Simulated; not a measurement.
# Sn4Co4Na4, PBE: a self-consistent calculation at fixed positions

Program: an electronic-structure code (development build), plane waves with its own PAW datasets. The cell is a known structure type with other elements put in, then strained and with its atoms displaced. It was generated, and needn't be a real material.

## Input

Lengths are in Å, energies in eV and positions fractional. Keys for the starting density, mixing and convergence are left out.

```yaml
crystal:
  lattice:
    - [7.015903, -0.012059, -0.005972]
    - [-0.007634, 4.39685, -0.020565]
    - [-0.006261, -0.034058, 7.226534]
  atoms:
    - { symbol: Sn, position: [0.768447, 0.228081, 0.634666] }
    - { symbol: Sn, position: [0.737715, 0.78902, 0.108777] }
    - { symbol: Sn, position: [0.26974, 0.211171, 0.863176] }
    - { symbol: Sn, position: [0.259765, 0.757887, 0.351183] }
    - { symbol: Co, position: [0.172448, 0.271169, 0.556904] }
    - { symbol: Co, position: [0.325449, 0.671642, 0.069726] }
    - { symbol: Co, position: [0.651044, 0.279603, 0.941149] }
    - { symbol: Co, position: [0.860734, 0.775632, 0.434323] }
    - { symbol: Na, position: [0.030911, 0.263, 0.170199] }
    - { symbol: Na, position: [0.453953, 0.738444, 0.686534] }
    - { symbol: Na, position: [0.523715, 0.257726, 0.338216] }
    - { symbol: Na, position: [0.97737, 0.732775, 0.798175] }
kpoints:
  mp_grid: { grid: [3, 4, 3], shift: [0.0, 0.0, 0.5] }
magnetization:
  spin_polarized: false
scf:
  occupations: { method: gaussian, width: 0.0251 }
  lower_state_search: "off"
hamiltonian:
  pseudopotentials: { kind: paw }
  xc: pbe
basis:
  ecutwfc: 420
```

## Result

- Free energy: -50542.1081 eV per cell, -4211.8423 eV per atom (its zero depends on the PAW datasets)
- Energy extrapolated to zero smearing: -50542.1068 eV per cell
- Valence electrons: 160
- k-points at the start of the run: 19
- Spin: not polarised

Electrons near each atom are the smooth valence density's integral over a sphere (radii in Å: Sn 1.40, Co 1.39, Na 1.40). The spheres may overlap, only waves up to 11 Å⁻¹ are summed, and the values aren't ionic charges.

| Atom | Electrons |
|---|---|
| Sn 1 | 12.42 |
| Sn 2 | 12.40 |
| Sn 3 | 12.48 |
| Sn 4 | 12.63 |
| Co 5 | 16.58 |
| Co 6 | 16.87 |
| Co 7 | 16.65 |
| Co 8 | 16.47 |
| Na 9 | 8.49 |
| Na 10 | 8.51 |
| Na 11 | 8.50 |
| Na 12 | 8.50 |

Long-wave Fourier components of the smooth valence density, as its integral over the cell times exp(-iG·r), in electrons:

| h k l | d, Å | Re | Im |
|---|---|---|---|
| 0 0 1 | 7.226 | 0.78 | 0.30 |
| 1 0 0 | 7.016 | -0.50 | -4.68 |
| 1 0 -1 | 5.038 | -17.0 | 2.00 |
| 1 0 1 | 5.029 | -21.1 | 1.38 |
| 0 1 0 | 4.397 | -4.50 | -1.51 |
| 0 1 -1 | 3.772 | -29.3 | -0.69 |
| 0 1 1 | 3.740 | 15.8 | 0.92 |
| 1 -1 0 | 3.731 | 3.70 | 4.37 |
| 1 1 0 | 3.720 | 4.75 | 11.8 |
| 0 0 2 | 3.613 | 17.2 | -1.23 |
| 2 0 0 | 3.508 | -32.8 | 5.52 |
| 1 -1 1 | 3.325 | -5.87 | 0.25 |
| 1 1 -1 | 3.319 | 12.1 | 1.88 |
| 1 -1 -1 | 3.306 | -17.7 | 1.19 |

This state isn't known to be the ground state.
